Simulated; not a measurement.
# Er3Ge2CoAl3, PBE: a self-consistent calculation at fixed positions

Program: an electronic-structure code (development build), plane waves with its own PAW datasets. The cell is a known structure type with other elements put in, then strained and with its atoms displaced. It was generated, and needn't be a real material.

## Input

Lengths are in Å, energies in eV and positions fractional. Keys for the starting density, mixing and convergence are left out.

```yaml
crystal:
  lattice:
    - [6.829844, -0.013718, 0.007794]
    - [-3.426802, 5.94622, -0.002575]
    - [0.004729, 0.000926, 4.141562]
  atoms:
    - { symbol: Er, position: [0.01681, 0.425639, 0.582541] }
    - { symbol: Er, position: [0.362115, 0.967649, 0.481115] }
    - { symbol: Er, position: [0.597022, 0.589669, 0.516392] }
    - { symbol: Ge, position: [0.652088, 0.311558, 0.982589] }
    - { symbol: Ge, position: [0.318497, 0.694912, 0.919079] }
    - { symbol: Co, position: [0.005395, 0.98413, 0.49941] }
    - { symbol: Al, position: [0.769126, 0.991101, 0.025326] }
    - { symbol: Al, position: [0.248724, 0.24146, 0.997069] }
    - { symbol: Al, position: [0.997, 0.730968, 0.011173] }
kpoints:
  mp_grid: { grid: [3, 3, 4], shift: [0.5, 0.0, 0.0] }
magnetization:
  spin_polarized: false
scf:
  occupations: { method: fermi_dirac }
  lower_state_search: "off"
hamiltonian:
  pseudopotentials: { kind: paw }
  xc: pbe
basis:
  ecutwfc: 420
```

## Result

- Free energy: -51589.9709 eV per cell, -5732.2190 eV per atom (its zero depends on the PAW datasets)
- Energy extrapolated to zero smearing: -51589.1515 eV per cell
- Valence electrons: 120
- k-points at the start of the run: 19
- Spin: not polarised

Electrons near each atom are the smooth valence density's integral over a sphere (radii in Å: Er 1.40, Ge 1.40, Co 1.39, Al 1.40). The spheres may overlap, only waves up to 11 Å⁻¹ are summed, and the values aren't ionic charges.

| Atom | Electrons |
|---|---|
| Er 1 | 20.26 |
| Er 2 | 20.31 |
| Er 3 | 20.08 |
| Ge 4 | 13.17 |
| Ge 5 | 13.45 |
| Co 6 | 16.73 |
| Al 7 | 2.09 |
| Al 8 | 2.15 |
| Al 9 | 2.36 |

Long-wave Fourier components of the smooth valence density, as its integral over the cell times exp(-iG·r), in electrons:

| h k l | d, Å | Re | Im |
|---|---|---|---|
| 0 1 0 | 5.939 | -6.20 | 7.40 |
| 1 -1 0 | 5.931 | -10.2 | -6.34 |
| 1 0 0 | 5.911 | -3.66 | -7.40 |
| 0 0 1 | 4.142 | -38.9 | 14.8 |
| 1 -2 0 | 3.432 | 12.5 | -27.0 |
| 1 1 0 | 3.420 | 17.0 | -29.9 |
| 2 -1 0 | 3.415 | 8.54 | 35.8 |
| 1 -1 1 | 3.398 | -24.2 | -5.51 |
| 0 1 1 | 3.398 | -10.2 | -20.2 |
| 0 1 -1 | 3.397 | -8.91 | 4.88 |
| 1 0 1 | 3.395 | -10.6 | 9.75 |
| 1 -1 -1 | 3.393 | -8.51 | 10.1 |
| 1 0 -1 | 3.388 | -15.2 | 0.27 |
| 0 2 0 | 2.970 | 25.4 | 7.26 |

This state isn't known to be the ground state.
